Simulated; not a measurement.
# CeAs, LDA with spin-orbit coupling: a self-consistent calculation at fixed positions

Program: an electronic-structure code (development build), plane waves with its own PAW datasets. The cell is a known structure type with other elements put in, then strained and with its atoms displaced. It was generated, and needn't be a real material.

## Input

Lengths are in Å, energies in eV and positions fractional. Keys for the starting density, mixing and convergence are left out.

```yaml
crystal:
  lattice:
    - [-0.024958, 2.977684, 2.963086]
    - [2.961612, -0.009306, 2.947434]
    - [2.997282, 2.997702, -0.044976]
  atoms:
    - { symbol: Ce, position: [0.989257, 0.014294, 0.989639] }
    - { symbol: As, position: [0.482037, 0.481417, 0.523753] }
kpoints:
  mp_grid: { grid: [5, 5, 5], shift: [0.5, 0.5, 0.5] }
magnetization:
  noncollinear: true
  spin_orbit: true
scf:
  occupations: { method: fermi_dirac, width: 0.0894 }
hamiltonian:
  pseudopotentials: { kind: paw_fr }
  xc: lda
basis:
  ecutwfc: 420
```

## Result

- Free energy: -11179.8069 eV per cell, -5589.9035 eV per atom (its zero depends on the PAW datasets)
- Energy extrapolated to zero smearing: -11179.7213 eV per cell
- Valence electrons: 27
- k-points at the start of the run: 63
- Spin: spinor wavefunctions, with every site's spin moment under 0.01 μB

Electrons near each atom are the smooth valence density's integral over a sphere (radii in Å: Ce 1.40, As 1.40). The spheres may overlap, only waves up to 11 Å⁻¹ are summed, and the values aren't ionic charges.

| Atom | Electrons |
|---|---|
| Ce 1 | 9.31 |
| As 2 | 14.24 |

Long-wave Fourier components of the smooth valence density, as its integral over the cell times exp(-iG·r), in electrons:

| h k l | d, Å | Re | Im |
|---|---|---|---|
| 0 0 1 | 3.488 | -5.29 | 2.03 |
| 1 0 0 | 3.457 | -5.35 | -0.87 |
| 0 1 0 | 3.433 | -5.36 | -1.80 |
| 1 1 1 | 3.419 | -5.39 | -0.65 |
| 1 0 1 | 2.992 | 14.6 | 0.22 |
| 0 1 1 | 2.991 | 14.6 | -0.44 |
| 1 1 0 | 2.977 | 14.3 | 2.20 |
| 1 0 -1 | 2.132 | 9.31 | 1.98 |
| 0 1 -1 | 2.121 | 9.20 | 1.69 |
| 1 1 2 | 2.119 | 9.46 | -0.31 |
| 1 -1 0 | 2.112 | 9.42 | 0.27 |
| 2 1 1 | 2.100 | 9.20 | 1.64 |
| 1 2 1 | 2.089 | 9.14 | 1.37 |
| 0 1 2 | 1.817 | -5.36 | 1.21 |

A later search on this cell and these settings reached a lower state, so the state above isn't the ground state. An open f shell has many self-consistent states, and a run often ends in a higher one.
